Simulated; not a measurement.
# Sb2Te2I2, a composed functional: a self-consistent calculation at fixed positions

Program: an electronic-structure code (development build), plane waves with its own PAW datasets. The cell is strained, with displaced atoms. It was generated, and needn't be a real material.

## Input

Lengths are in Å, energies in eV and positions fractional. Keys for the starting density, mixing and convergence are left out.

```yaml
crystal:
  lattice:
    - [7.614062, 0.002376, -0.003797]
    - [0.411402, 5.975064, 3.937591]
    - [-1.187308, -1.023834, 3.947596]
  atoms:
    - { symbol: Sb, position: [0.766688, 0.537815, 0.587135] }
    - { symbol: Sb, position: [0.282893, 0.469342, 0.388403] }
    - { symbol: Te, position: [0.097605, 0.253196, 0.863741] }
    - { symbol: Te, position: [0.922119, 0.760688, 0.06196] }
    - { symbol: I, position: [0.627565, 0.174152, 0.251107] }
    - { symbol: I, position: [0.360188, 0.802526, 0.790043] }
kpoints:
  mp_grid: { grid: [3, 3, 5], shift: [0.0, 0.5, 0.0] }
magnetization:
  spin_polarized: false
scf:
  occupations: { method: methfessel_paxton, width: 0.0385 }
  lower_state_search: "off"
hamiltonian:
  pseudopotentials: { kind: paw }
  xc: { exchange: { pbe: 0.64, slater: 0.36 }, correlation: pbe }
basis:
  ecutwfc: 420
```

## Result

- Free energy: -41497.3254 eV per cell, -6916.2209 eV per atom (its zero depends on the PAW datasets)
- Energy extrapolated to zero smearing: -41497.3254 eV per cell
- Valence electrons: 96
- k-points at the start of the run: 23
- Spin: not polarised

Electrons near each atom are the smooth valence density's integral over a sphere (radii in Å: Sb 1.40, Te 1.40, I 1.40). The spheres may overlap, only waves up to 11 Å⁻¹ are summed, and the values aren't ionic charges.

| Atom | Electrons |
|---|---|
| Sb 1 | 12.90 |
| Sb 2 | 12.83 |
| Te 3 | 14.02 |
| Te 4 | 13.99 |
| I 5 | 15.00 |
| I 6 | 15.01 |

Long-wave Fourier components of the smooth valence density, as its integral over the cell times exp(-iG·r), in electrons:

| h k l | d, Å | Re | Im |
|---|---|---|---|
| 1 0 0 | 7.224 | 2.52 | -2.07 |
| 0 1 0 | 6.772 | -13.1 | 1.38 |
| 1 1 0 | 5.365 | -5.19 | 3.45 |
| 1 -1 0 | 4.604 | -5.86 | -0.16 |
| 1 0 -1 | 3.953 | 1.43 | -9.01 |
| 0 1 1 | 3.946 | 6.35 | 4.53 |
| 0 0 1 | 3.859 | 3.79 | 2.54 |
| 1 -1 -1 | 3.855 | 9.32 | -1.33 |
| 2 0 0 | 3.612 | -11.9 | 4.62 |
| 2 1 0 | 3.410 | -21.1 | -6.46 |
| 0 2 0 | 3.386 | -18.2 | -1.28 |
| 1 2 0 | 3.263 | 10.8 | 5.20 |
| 2 0 -1 | 3.176 | 30.0 | 0.10 |
| 1 1 1 | 3.170 | 34.9 | -1.40 |

This state isn't known to be the ground state.
